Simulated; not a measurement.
# In4Br4, r2SCAN: a self-consistent calculation at fixed positions

Program: an electronic-structure code (development build), plane waves with its own PAW datasets. The cell is strained, with displaced atoms. It was generated, and needn't be a real material.

## Input

Lengths are in Å, energies in eV and positions fractional. Keys for the starting density, mixing and convergence are left out.

```yaml
crystal:
  lattice:
    - [8.751101, -0.008588, -0.157605]
    - [2.19374, -6.327297, -0.006462]
    - [0.083573, 0.02515, -4.89462]
  atoms:
    - { symbol: In, position: [0.217442, 0.2147, 0.758265] }
    - { symbol: In, position: [0.690408, 0.24271, 0.74565] }
    - { symbol: In, position: [0.30553, 0.761046, 0.247258] }
    - { symbol: In, position: [0.813773, 0.778526, 0.261948] }
    - { symbol: Br, position: [0.074981, 0.697367, 0.761404] }
    - { symbol: Br, position: [0.52961, 0.706254, 0.751965] }
    - { symbol: Br, position: [0.442343, 0.269361, 0.278954] }
    - { symbol: Br, position: [0.908967, 0.318251, 0.243599] }
kpoints:
  mp_grid: { grid: [2, 3, 4], shift: [0.5, 0.0, 0.0] }
magnetization:
  spin_polarized: false
scf:
  occupations: { method: fermi_dirac }
  lower_state_search: "off"
hamiltonian:
  pseudopotentials: { kind: paw }
  xc: r2scan
basis:
  ecutwfc: 500
```

## Result

- Free energy: -33624.5832 eV per cell, -4203.0729 eV per atom (its zero depends on the PAW datasets)
- Energy extrapolated to zero smearing: -33624.5832 eV per cell
- Valence electrons: 80
- k-points at the start of the run: 12
- Spin: not polarised

Electrons near each atom are the smooth valence density's integral over a sphere (radii in Å: In 1.40, Br 1.40). The spheres may overlap, only waves up to 11 Å⁻¹ are summed, and the values aren't ionic charges.

| Atom | Electrons |
|---|---|
| In 1 | 11.22 |
| In 2 | 11.24 |
| In 3 | 11.24 |
| In 4 | 11.22 |
| Br 5 | 6.06 |
| Br 6 | 6.08 |
| Br 7 | 6.07 |
| Br 8 | 6.06 |

Long-wave Fourier components of the smooth valence density, as the integral over the cell of the density times exp(-iG·r), in electrons:

| h k l | d, Å | Re | Im |
|---|---|---|---|
| 1 0 0 | 8.261 | -2.49 | -1.30 |
| 0 1 0 | 6.325 | -0.72 | 0.11 |
| 1 1 0 | 6.078 | 1.68 | 1.35 |
| 0 0 1 | 4.892 | -0.63 | 0.09 |
| 1 -1 0 | 4.376 | -2.47 | -3.38 |
| 1 0 1 | 4.279 | 3.39 | -3.34 |
| 1 0 -1 | 4.144 | -1.27 | 0.76 |
| 2 1 0 | 4.136 | -18.2 | 3.17 |
| 2 0 0 | 4.131 | -17.4 | 4.39 |
| 0 1 -1 | 3.889 | -20.0 | 0.28 |
| 0 1 1 | 3.850 | 19.7 | 0.10 |
| 1 1 1 | 3.843 | 1.47 | -0.74 |
| 1 1 -1 | 3.780 | -0.87 | -2.00 |
| 1 2 0 | 3.343 | -3.08 | 2.51 |

This state isn't known to be the ground state.
